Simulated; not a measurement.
# Na5SCoO2, PBE: a self-consistent calculation at fixed positions

Program: an electronic-structure code (development build), plane waves with its own PAW datasets. The cell is strained, with displaced atoms. It was generated, and needn't be a real material.

## Input

Lengths are in Å, energies in eV and positions fractional. Keys for the starting density, mixing and convergence are left out.

```yaml
crystal:
  lattice:
    - [4.916882, 0.067123, 0.135964]
    - [0.067123, 4.484326, -0.028722]
    - [0.238219, -0.050322, 8.07681]
  atoms:
    - { symbol: Na, position: [0.006864, 0.044787, 0.510108] }
    - { symbol: S, position: [0.496113, 0.480209, 0.508825] }
    - { symbol: Na, position: [0.029929, 0.461381, 0.261963] }
    - { symbol: Na, position: [0.470794, 0.028819, 0.233687] }
    - { symbol: Na, position: [0.961353, 0.494918, 0.75052] }
    - { symbol: Na, position: [0.50409, 0.984495, 0.751992] }
    - { symbol: Co, position: [0.99438, 0.007138, 0.008798] }
    - { symbol: O, position: [0.016513, 0.022774, 0.205768] }
    - { symbol: O, position: [0.000968, 0.027498, 0.785544] }
kpoints:
  mp_grid: { grid: [4, 4, 3], shift: [0.0, 0.0, 0.5] }
magnetization:
  spin_polarized: false
scf:
  occupations: { method: fermi_dirac }
  lower_state_search: "off"
hamiltonian:
  pseudopotentials: { kind: paw }
  xc: pbe
basis:
  ecutwfc: 420
```

## Result

- Free energy: -14598.1607 eV per cell, -1622.0179 eV per atom (its zero depends on the PAW datasets)
- Energy extrapolated to zero smearing: -14598.0174 eV per cell
- Valence electrons: 80
- k-points at the start of the run: 26
- Spin: not polarised

Electrons near each atom are the smooth valence density's integral over a sphere (radii in Å: Na 1.40, S 1.32, Co 1.39, O 0.95). The spheres may overlap, only waves up to 11 Å⁻¹ are summed, and the values aren't ionic charges.

| Atom | Electrons |
|---|---|
| Na 1 | 8.34 |
| S 2 | 5.22 |
| Na 3 | 8.49 |
| Na 4 | 8.31 |
| Na 5 | 8.43 |
| Na 6 | 8.28 |
| Co 7 | 17.83 |
| O 8 | 5.81 |
| O 9 | 5.65 |

Long-wave Fourier components of the smooth valence density, as its integral over the cell times exp(-iG·r), in electrons:

| h k l | d, Å | Re | Im |
|---|---|---|---|
| 0 0 1 | 8.067 | 5.55 | 0.15 |
| 1 0 0 | 4.909 | 28.9 | -1.31 |
| 0 1 0 | 4.483 | 28.4 | -7.73 |
| 1 0 1 | 4.305 | 7.41 | 0.13 |
| 1 0 -1 | 4.091 | 17.3 | 1.38 |
| 0 0 2 | 4.033 | -13.0 | -3.63 |
| 0 1 -1 | 3.942 | 18.0 | 2.08 |
| 0 1 1 | 3.896 | 11.4 | 0.94 |
| 1 1 0 | 3.359 | 4.89 | -6.70 |
| 1 -1 0 | 3.263 | 5.90 | 3.17 |
| 1 0 2 | 3.208 | 8.15 | 1.04 |
| 1 1 1 | 3.134 | 7.14 | 1.34 |
| 1 -1 1 | 3.077 | 5.61 | -1.56 |
| 1 1 -1 | 3.070 | 3.68 | 0.94 |

This state isn't known to be the ground state.
